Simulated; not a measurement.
# Li4Mn2O4, r2SCAN: a self-consistent calculation at fixed positions

Program: an electronic-structure code (development build), plane waves with its own PAW datasets. The cell is a known structure type with other elements put in, at an estimated volume. It was generated, and needn't be a real material.

## Input

Lengths are in Å, energies in eV and positions fractional. Keys for the starting density, mixing and convergence are left out.

```yaml
crystal:
  lattice:
    - [0.0, 5.70299992, 0.0]
    - [3.64711793, 0.0, 0.0]
    - [1.82355896, 1.42574998, -4.67781817]
  atoms:
    - { symbol: Li, position: [0.14345, 0.7869, 0.4262] }
    - { symbol: Li, position: [0.64345, 0.7869, 0.4262] }
    - { symbol: Li, position: [0.35655, 0.2131, 0.5738] }
    - { symbol: Li, position: [0.85655, 0.2131, 0.5738] }
    - { symbol: Mn, position: [0.0, 0.5, 0.0], spin: 4.5 }
    - { symbol: Mn, position: [0.5, 0.5, 0.0], spin: -4.5 }
    - { symbol: O, position: [0.1789, 0.3578, 0.2844] }
    - { symbol: O, position: [0.6789, 0.3578, 0.2844] }
    - { symbol: O, position: [0.3211, 0.6422, 0.7156] }
    - { symbol: O, position: [0.8211, 0.6422, 0.7156] }
kpoints:
  mp_grid: { grid: [4, 5, 4], shift: [0.5, 0.0, 0.0] }
magnetization:
  spin_polarized: true
scf:
  occupations: { method: fermi_dirac }
hamiltonian:
  pseudopotentials: { kind: paw }
  xc: r2scan
basis:
  ecutwfc: 500
```

## Result

- Free energy: -10911.7943 eV per cell, -1091.1794 eV per atom (its zero depends on the PAW datasets)
- Energy extrapolated to zero smearing: -10911.7375 eV per cell
- Valence electrons: 66
- k-points at the start of the run: 40
- Spin: collinear
- Total spin moment of the cell: about 0.0 μB

Electrons near each atom are the smooth valence density's integral over a sphere (radii in Å: Li 1.40, Mn 1.40, O 0.95). The spheres may overlap, only waves up to 11 Å⁻¹ are summed, and the values aren't ionic charges. The spin moments are the program's own, from other spheres that don't overlap.

| Atom | Electrons | Spin moment, μB |
|---|---|---|
| Li 1 | 3.89 | 0.00 |
| Li 2 | 3.89 | 0.00 |
| Li 3 | 3.89 | 0.00 |
| Li 4 | 3.89 | 0.00 |
| Mn 5 | 14.95 | 3.19 |
| Mn 6 | 14.95 | -3.19 |
| O 7 | 5.80 | 0.00 |
| O 8 | 5.80 | 0.00 |
| O 9 | 5.80 | 0.00 |
| O 10 | 5.80 | 0.00 |

Long-wave Fourier components of the smooth valence density, as its integral over the cell times exp(-iG·r), in electrons:

| h k l | d, Å | Re | Im |
|---|---|---|---|
| 0 0 1 | 4.678 | 12.1 | 0.00 |
| 0 1 0 | 3.398 | -32.3 | 0.00 |
| 0 1 1 | 3.398 | -32.3 | 0.00 |
| 2 0 0 | 2.728 | 7.21 | 0.00 |
| 2 0 1 | 2.728 | 7.21 | 0.00 |
| 0 1 2 | 2.370 | -8.20 | 0.00 |
| 0 1 -1 | 2.370 | -8.20 | 0.00 |
| 0 0 2 | 2.339 | 8.13 | 0.00 |
| 2 -1 0 | 2.246 | -9.09 | 0.00 |
| 2 1 1 | 2.246 | -9.09 | 0.00 |
| 2 0 2 | 2.104 | 31.8 | 0.00 |
| 2 0 -1 | 2.104 | 31.8 | 0.00 |
| 2 1 0 | 2.025 | -12.5 | 0.00 |
| 2 1 2 | 2.025 | -12.5 | 0.00 |

This state isn't known to be the ground state.
